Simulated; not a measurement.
# Ag4In2Ce2, PBE +U: a self-consistent calculation at fixed positions

Program: an electronic-structure code (development build), plane waves with its own PAW datasets. The cell is a known structure type with other elements put in, at an estimated volume. It was generated, and needn't be a real material.

## Input

Lengths are in Å, energies in eV and positions fractional. Keys for the starting density, mixing and convergence are left out.

```yaml
crystal:
  lattice:
    - [3.55621839, 3.55621839, 7.11243678]
    - [7.11243678, 3.55621839, 3.55621839]
    - [3.55621839, 7.11243678, 3.55621839]
  atoms:
    - { symbol: Ag, position: [0.125, 0.125, 0.125], spin: 0.0 }
    - { symbol: Ag, position: [0.625, 0.625, 0.625], spin: 0.0 }
    - { symbol: Ag, position: [0.375, 0.375, 0.375], spin: 0.0 }
    - { symbol: Ag, position: [0.875, 0.875, 0.875], spin: 0.0 }
    - { symbol: In, position: [0.25, 0.25, 0.25], spin: 0.0 }
    - { symbol: In, position: [0.75, 0.75, 0.75], spin: 0.0 }
    - { symbol: Ce, position: [0.0, 0.0, 0.0], spin: 1.0 }
    - { symbol: Ce, position: [0.5, 0.5, 0.5], spin: -1.0 }
kpoints:
  mp_grid: { grid: [4, 4, 4], shift: [0.5, 0.5, 0.5] }
magnetization:
  spin_polarized: true
scf:
  occupations: { method: fermi_dirac, width: 0.0955 }
hamiltonian:
  pseudopotentials: { kind: paw }
  xc: pbe
  hubbard:
    projectors: all-electron-ortho-atomic
    sites: [{ species: Ce, l: f, u: 7.36, j: 0.48 }]
basis:
  ecutwfc: 420
```

## Result

- Free energy: -54710.2736 eV per cell, -6838.7842 eV per atom (its zero depends on the PAW datasets)
- Energy extrapolated to zero smearing: -54710.2107 eV per cell
- Valence electrons: 126
- k-points at the start of the run: 10
- Spin: collinear
- Total spin moment of the cell: about 0.0 μB

Electrons near each atom are the smooth valence density's integral over a sphere (radii in Å: Ag 1.40, In 1.40, Ce 1.40). The spheres may overlap, only waves up to 11 Å⁻¹ are summed, and the values aren't ionic charges. The spin moments are the program's own, from other spheres that don't overlap.

| Atom | Electrons | Spin moment, μB |
|---|---|---|
| Ag 1 | 18.11 | 0.00 |
| Ag 2 | 18.11 | 0.00 |
| Ag 3 | 18.11 | 0.00 |
| Ag 4 | 18.11 | 0.00 |
| In 5 | 11.46 | 0.00 |
| In 6 | 11.46 | 0.00 |
| Ce 7 | 9.35 | 1.00 |
| Ce 8 | 9.35 | -1.00 |

Long-wave Fourier components of the smooth valence density, as its integral over the cell times exp(-iG·r), in electrons:

| h k l | d, Å | Re | Im |
|---|---|---|---|
| 1 0 1 | 4.106 | -5.17 | 0.00 |
| 0 1 1 | 4.106 | -5.17 | 0.00 |
| 1 1 0 | 4.106 | -5.17 | 0.00 |
| 2 2 2 | 4.106 | -5.16 | 0.00 |
| 1 1 2 | 3.556 | -27.4 | 0.00 |
| 1 2 1 | 3.556 | -27.4 | 0.00 |
| 2 1 1 | 3.556 | -27.4 | 0.00 |
| 0 1 -1 | 2.515 | 62.5 | 0.00 |
| 1 0 -1 | 2.515 | 62.5 | 0.00 |
| 1 -1 0 | 2.515 | 62.5 | 0.00 |
| 3 2 3 | 2.515 | 62.5 | 0.00 |
| 2 3 3 | 2.515 | 62.5 | 0.00 |
| 3 3 2 | 2.515 | 62.5 | 0.00 |
| 0 2 0 | 2.144 | -6.31 | 0.00 |

This state isn't known to be the ground state. An open f shell has many self-consistent states, and a run often ends in a higher one.
